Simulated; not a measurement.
# CdGa3N, BLYP: a self-consistent calculation at fixed positions

Program: an electronic-structure code (development build), plane waves with its own PAW datasets. The cell is a known structure type with other elements put in, at an estimated volume. It was generated, and needn't be a real material.

## Input

Lengths are in Å, energies in eV and positions fractional. Keys for the starting density, mixing and convergence are left out.

```yaml
crystal:
  lattice:
    - [4.214879, 0.0, 0.0]
    - [0.0, 4.214879, 0.0]
    - [0.0, 0.0, 4.214879]
  atoms:
    - { symbol: Cd, position: [0.0, 0.0, 0.0] }
    - { symbol: Ga, position: [0.0, 0.5, 0.5] }
    - { symbol: Ga, position: [0.5, 0.0, 0.5] }
    - { symbol: Ga, position: [0.5, 0.5, 0.0] }
    - { symbol: "N", position: [0.5, 0.5, 0.5] }
kpoints:
  mp_grid: { grid: [4, 4, 4], shift: [0.0, 0.0, 0.0] }
magnetization:
  spin_polarized: false
scf:
  occupations: { method: fermi_dirac }
  lower_state_search: "off"
hamiltonian:
  pseudopotentials: { kind: paw }
  xc: blyp
basis:
  ecutwfc: 420
```

## Result

- Free energy: -20030.5550 eV per cell, -4006.1110 eV per atom (its zero depends on the PAW datasets)
- Energy extrapolated to zero smearing: -20030.5130 eV per cell
- Valence electrons: 64
- k-points at the start of the run: 10
- Spin: not polarised

Electrons near each atom are the smooth valence density's integral over a sphere (radii in Å: Cd 1.40, Ga 1.40, N 1.02). The spheres may overlap, only waves up to 11 Å⁻¹ are summed, and the values aren't ionic charges.

| Atom | Electrons |
|---|---|
| Cd 1 | 18.77 |
| Ga 2 | 12.16 |
| Ga 3 | 12.16 |
| Ga 4 | 12.16 |
| N 5 | 4.96 |

Long-wave Fourier components of the smooth valence density, as its integral over the cell times exp(-iG·r), in electrons:

| h k l | d, Å | Re | Im |
|---|---|---|---|
| 0 0 1 | 4.215 | 1.41 | 0.00 |
| 0 1 0 | 4.215 | 1.41 | 0.00 |
| 1 0 0 | 4.215 | 1.41 | 0.00 |
| 0 1 1 | 2.980 | 7.76 | 0.00 |
| 0 1 -1 | 2.980 | 7.76 | 0.00 |
| 1 0 1 | 2.980 | 7.76 | 0.00 |
| 1 0 -1 | 2.980 | 7.76 | 0.00 |
| 1 1 0 | 2.980 | 7.76 | 0.00 |
| 1 -1 0 | 2.980 | 7.76 | 0.00 |
| 1 1 1 | 2.433 | 32.5 | 0.00 |
| 1 1 -1 | 2.433 | 32.5 | 0.00 |
| 1 -1 1 | 2.433 | 32.5 | 0.00 |
| 1 -1 -1 | 2.433 | 32.5 | 0.00 |
| 0 0 2 | 2.107 | 33.9 | 0.00 |

This state isn't known to be the ground state.
